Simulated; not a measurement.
# Se2Ho2RbS2Na, r2SCAN +U: a self-consistent calculation at fixed positions

Program: an electronic-structure code (development build), plane waves with its own PAW datasets. The cell is a stack of two films. It was generated, and needn't be a real material.

## Input

Lengths are in Å, energies in eV and positions fractional. Keys for the starting density, mixing and convergence are left out.

```yaml
crystal:
  lattice:
    - [4.116422, -0.00516, -0.005523]
    - [2.062678, -3.589253, 0.030637]
    - [-0.020945, -0.146239, 15.686388]
  atoms:
    - { symbol: Se, position: [0.334802, 0.94237, 0.30601] }
    - { symbol: Se, position: [0.969344, 0.63672, 0.09145] }
    - { symbol: Ho, position: [0.66214, 0.288901, 0.19327] }
    - { symbol: Rb, position: [0.008686, 0.597275, 0.458107] }
    - { symbol: Ho, position: [0.091716, 0.891761, 0.924206] }
    - { symbol: S, position: [0.454746, 0.187925, 0.824543] }
    - { symbol: S, position: [0.182303, 0.892194, 0.60138] }
    - { symbol: Na, position: [0.822425, 0.564115, 0.717626] }
kpoints:
  mp_grid: { grid: [5, 5, 2], shift: [0.5, 0.0, 0.5] }
magnetization:
  spin_polarized: false
scf:
  occupations: { method: methfessel_paxton, width: 0.2306 }
hamiltonian:
  pseudopotentials: { kind: paw }
  xc: r2scan
  hubbard:
    projectors: all-electron-ortho-atomic
    sites: [{ species: Ho, l: f, u_eff: 6.45 }]
basis:
  ecutwfc: 500
```

## Result

- Free energy: -40199.3319 eV per cell, -5024.9165 eV per atom (its zero depends on the PAW datasets)
- Energy extrapolated to zero smearing: -40199.3133 eV per cell
- Valence electrons: 104
- k-points at the start of the run: 25
- Spin: not polarised

Electrons near each atom are the smooth valence density's integral over a sphere (radii in Å: Se 1.40, Ho 1.40, Rb 1.40, S 1.32, Na 1.40). The spheres may overlap, only waves up to 11 Å⁻¹ are summed, and the values aren't ionic charges.

| Atom | Electrons |
|---|---|
| Se 1 | 15.09 |
| Se 2 | 15.17 |
| Ho 3 | 18.70 |
| Rb 4 | 7.51 |
| Ho 5 | 18.75 |
| S 6 | 5.32 |
| S 7 | 5.10 |
| Na 8 | 8.23 |

Eigenvalues of the Hubbard occupation matrices (for one spin):

- Ho 3 4f: 0.01 0.12 1.00 1.00 1.00 1.00 1.00
- Ho 5 4f: 0.00 0.26 1.00 1.00 1.00 1.00 1.00

Long-wave Fourier components of the smooth valence density, as its integral over the cell times exp(-iG·r), in electrons:

| h k l | d, Å | Re | Im |
|---|---|---|---|
| 0 0 1 | 15.684 | 20.8 | -18.1 |
| 0 0 2 | 7.842 | -11.4 | -1.28 |
| 0 0 3 | 5.228 | -5.95 | 11.4 |
| 0 0 4 | 3.921 | -5.97 | 12.4 |
| 0 1 0 | 3.586 | 4.88 | 13.2 |
| 1 1 0 | 3.574 | 9.01 | 1.30 |
| 1 0 0 | 3.566 | 16.8 | -1.68 |
| 0 1 1 | 3.510 | -6.84 | 2.81 |
| 1 1 1 | 3.490 | 12.5 | 10.0 |
| 1 0 -1 | 3.486 | 8.90 | -8.23 |
| 0 1 -1 | 3.482 | 11.5 | 3.28 |
| 1 1 -1 | 3.480 | 12.0 | 17.3 |
| 1 0 1 | 3.469 | 15.6 | 15.6 |
| 0 1 2 | 3.285 | -6.92 | 42.7 |

This state isn't known to be the ground state.
